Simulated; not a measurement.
# Fe2CrGe, a composed functional: a self-consistent calculation at fixed positions

Program: an electronic-structure code (development build), plane waves with its own PAW datasets. The cell is a known structure type with other elements put in, at an estimated volume. It was generated, and needn't be a real material.

## Input

Lengths are in Å, energies in eV and positions fractional. Keys for the starting density, mixing and convergence are left out.

```yaml
crystal:
  lattice:
    - [0.0, 2.941674, 2.941674]
    - [2.941674, 0.0, 2.941674]
    - [2.941674, 2.941674, 0.0]
  atoms:
    - { symbol: Fe, position: [0.25, 0.25, 0.25] }
    - { symbol: Fe, position: [0.75, 0.75, 0.75] }
    - { symbol: Cr, position: [0.0, 0.0, 0.0] }
    - { symbol: Ge, position: [0.5, 0.5, 0.5] }
kpoints:
  mp_grid: { grid: [3, 3, 3], shift: [0, 0, 0] }
magnetization:
  spin_polarized: false
scf:
  occupations: { method: fermi_dirac }
hamiltonian:
  pseudopotentials: { kind: paw }
  xc:
    exchange: hjs_pbesol
    correlation: pbesol
    exx: { coeff: 0.27, omega: 0.193 }
basis:
  ecutwfc: 420
```

## Result

The hybrid ran on the mesh above. Its free energy and density were then corrected to a 5×5×5 mesh, by adding the change that a PBEsol run showed between the two meshes.

- Free energy: -16533.5338 eV per cell, -4133.3834 eV per atom (its zero depends on the PAW datasets)
- Valence electrons: 60
- k-points at the start of the run: 4
- Spin: not polarised

Electrons near each atom are the smooth valence density's integral over a sphere (radii in Å: Fe 1.40, Cr 1.40, Ge 1.40). The spheres may overlap, only waves up to 11 Å⁻¹ are summed, and the values aren't ionic charges.

| Atom | Electrons |
|---|---|
| Fe 1 | 16.06 |
| Fe 2 | 16.06 |
| Cr 3 | 13.58 |
| Ge 4 | 13.23 |

Long-wave Fourier components of the smooth valence density, as the integral over the cell of the density times exp(-iG·r), in electrons:

| h k l | d, Å | Re | Im |
|---|---|---|---|
| 0 1 0 | 3.397 | -0.21 | 0.00 |
| 1 0 0 | 3.397 | -0.21 | 0.00 |
| 1 1 1 | 3.397 | -0.21 | 0.00 |
| 0 0 1 | 3.397 | -0.21 | 0.00 |
| 0 1 1 | 2.942 | -3.93 | 0.00 |
| 1 0 1 | 2.942 | -3.93 | 0.00 |
| 1 1 0 | 2.942 | -3.93 | 0.00 |
| 1 1 2 | 2.080 | 31.6 | 0.00 |
| 1 -1 0 | 2.080 | 31.6 | 0.00 |
| 0 1 -1 | 2.080 | 31.6 | 0.00 |
| 1 0 -1 | 2.080 | 31.6 | 0.00 |
| 1 2 1 | 2.080 | 31.6 | 0.00 |
| 2 1 1 | 2.080 | 31.6 | 0.00 |
| 0 1 2 | 1.774 | -0.92 | 0.00 |

This state isn't known to be the ground state. Spin polarisation was switched off, and a magnetic state may lie much lower.
